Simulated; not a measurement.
# Ba2SnTeO6, PBE: a self-consistent calculation at fixed positions

Program: an electronic-structure code (development build), plane waves with its own PAW datasets. The cell is a known structure type with other elements put in, then strained and with its atoms displaced. It was generated, and needn't be a real material.

## Input

Lengths are in Å, energies in eV and positions fractional. Keys for the starting density, mixing and convergence are left out.

```yaml
crystal:
  lattice:
    - [0.005362, 4.187878, 4.186956]
    - [4.185644, -0.003446, 4.195765]
    - [4.172787, 4.18383, 0.009411]
  atoms:
    - { symbol: Ba, position: [0.252551, 0.245403, 0.269594] }
    - { symbol: Ba, position: [0.743163, 0.722266, 0.759063] }
    - { symbol: Sn, position: [0.98116, 0.020473, 0.991394] }
    - { symbol: Te, position: [0.504464, 0.510365, 0.480912] }
    - { symbol: O, position: [0.731768, 0.269394, 0.264098] }
    - { symbol: O, position: [0.234901, 0.737106, 0.27176] }
    - { symbol: O, position: [0.253528, 0.73694, 0.733593] }
    - { symbol: O, position: [0.740658, 0.25253, 0.730088] }
    - { symbol: O, position: [0.250876, 0.279183, 0.747319] }
    - { symbol: O, position: [0.728629, 0.742402, 0.27541] }
kpoints:
  mp_grid: { grid: [4, 4, 4], shift: [0.5, 0.5, 0.0] }
magnetization:
  spin_polarized: false
scf:
  occupations: { method: fermi_dirac }
  lower_state_search: "off"
hamiltonian:
  pseudopotentials: { kind: paw }
  xc: pbe
basis:
  ecutwfc: 420
```

## Result

- Free energy: -28310.9133 eV per cell, -2831.0913 eV per atom (its zero depends on the PAW datasets)
- Energy extrapolated to zero smearing: -28310.8827 eV per cell
- Valence electrons: 86
- k-points at the start of the run: 32
- Spin: not polarised

Electrons near each atom are the smooth valence density's integral over a sphere (radii in Å: Ba 1.40, Sn 1.40, Te 1.40, O 0.95). The spheres may overlap, only waves up to 11 Å⁻¹ are summed, and the values aren't ionic charges.

| Atom | Electrons |
|---|---|
| Ba 1 | 7.38 |
| Ba 2 | 7.38 |
| Sn 3 | 12.40 |
| Te 4 | 15.02 |
| O 5 | 5.77 |
| O 6 | 5.69 |
| O 7 | 5.70 |
| O 8 | 5.72 |
| O 9 | 5.69 |
| O 10 | 5.76 |

Long-wave Fourier components of the smooth valence density, as its integral over the cell times exp(-iG·r), in electrons:

| h k l | d, Å | Re | Im |
|---|---|---|---|
| 0 1 0 | 4.840 | -5.37 | -0.58 |
| 1 1 1 | 4.835 | -2.97 | 0.14 |
| 1 0 0 | 4.827 | -3.22 | 1.46 |
| 0 0 1 | 4.821 | -5.27 | -0.71 |
| 1 0 1 | 4.188 | 21.1 | 3.38 |
| 1 1 0 | 4.187 | 21.4 | -0.96 |
| 0 1 1 | 4.176 | 21.3 | -1.31 |
| 1 2 1 | 2.963 | 15.0 | 2.16 |
| 2 1 1 | 2.961 | 14.8 | 0.73 |
| 0 1 -1 | 2.961 | 14.7 | -2.48 |
| 1 -1 0 | 2.960 | 14.6 | 1.91 |
| 1 1 2 | 2.954 | 14.9 | -0.85 |
| 1 0 -1 | 2.950 | 14.7 | -0.96 |
| 1 2 0 | 2.527 | 0.29 | 0.14 |

This state isn't known to be the ground state.
